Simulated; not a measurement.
# V4Ca2O8, a composed functional: a self-consistent calculation at fixed positions

Program: an electronic-structure code (development build), plane waves with its own PAW datasets. The cell is a known structure type with other elements put in, at an estimated volume. It was generated, and needn't be a real material.

## Input

Lengths are in Å, energies in eV and positions fractional. Keys for the starting density, mixing and convergence are left out.

```yaml
crystal:
  lattice:
    - [0.0, 0.0, 3.12172768]
    - [0.0, -9.9305967, 0.0]
    - [4.8413646, 0.0, 1.56086384]
  atoms:
    - { symbol: V, position: [0.874, 0.935, 0.252] }
    - { symbol: V, position: [0.126, 0.065, 0.748] }
    - { symbol: V, position: [0.874, 0.565, 0.252] }
    - { symbol: V, position: [0.126, 0.435, 0.748] }
    - { symbol: Ca, position: [0.616, 0.75, 0.768] }
    - { symbol: Ca, position: [0.384, 0.25, 0.232] }
    - { symbol: O, position: [0.5, 0.0, 0.0] }
    - { symbol: O, position: [0.5, 0.5, 0.0] }
    - { symbol: O, position: [0.94, 0.75, 0.12] }
    - { symbol: O, position: [0.06, 0.25, 0.88] }
    - { symbol: O, position: [0.764, 0.1, 0.472] }
    - { symbol: O, position: [0.236, 0.9, 0.528] }
    - { symbol: O, position: [0.764, 0.4, 0.472] }
    - { symbol: O, position: [0.236, 0.6, 0.528] }
kpoints:
  mp_grid: { grid: [6, 2, 4], shift: [0.0, 0.5, 0.5] }
magnetization:
  spin_polarized: false
scf:
  occupations: { method: cold, width: 0.2981 }
  lower_state_search: "off"
hamiltonian:
  pseudopotentials: { kind: paw }
  xc: { exchange: r2scan, correlation: pbesol }
basis:
  ecutwfc: 500
```

## Result

- Free energy: -19909.1339 eV per cell, -1422.0810 eV per atom (its zero depends on the PAW datasets)
- Energy extrapolated to zero smearing: -19909.0844 eV per cell
- Valence electrons: 120
- k-points at the start of the run: 12
- Spin: not polarised

Electrons near each atom are the smooth valence density's integral over a sphere (radii in Å: V 1.40, Ca 1.40, O 0.95). The spheres may overlap, only waves up to 11 Å⁻¹ are summed, and the values aren't ionic charges.

| Atom | Electrons |
|---|---|
| V 1 | 12.74 |
| V 2 | 12.74 |
| V 3 | 12.74 |
| V 4 | 12.74 |
| Ca 5 | 8.60 |
| Ca 6 | 8.60 |
| O 7 | 5.76 |
| O 8 | 5.76 |
| O 9 | 5.79 |
| O 10 | 5.79 |
| O 11 | 5.80 |
| O 12 | 5.80 |
| O 13 | 5.80 |
| O 14 | 5.80 |

Long-wave Fourier components of the smooth valence density, as its integral over the cell times exp(-iG·r), in electrons:

| h k l | d, Å | Re | Im |
|---|---|---|---|
| 0 2 0 | 4.965 | 20.4 | 0.00 |
| 0 0 1 | 4.841 | -1.44 | 0.00 |
| 0 1 1 | 4.352 | 6.85 | 0.00 |
| 0 1 -1 | 4.352 | -6.85 | 0.00 |
| 0 2 1 | 3.466 | -5.02 | 0.00 |
| 0 2 -1 | 3.466 | -5.02 | 0.00 |
| 1 0 0 | 2.971 | 15.8 | 0.00 |
| 1 0 1 | 2.971 | 15.8 | 0.00 |
| 1 1 0 | 2.846 | -9.01 | 0.00 |
| 1 1 1 | 2.846 | 9.01 | 0.00 |
| 1 -1 0 | 2.846 | 9.01 | 0.00 |
| 1 -1 1 | 2.846 | -9.01 | 0.00 |
| 0 3 1 | 2.732 | 30.6 | 0.00 |
| 0 3 -1 | 2.732 | -30.6 | 0.00 |

This state isn't known to be the ground state.
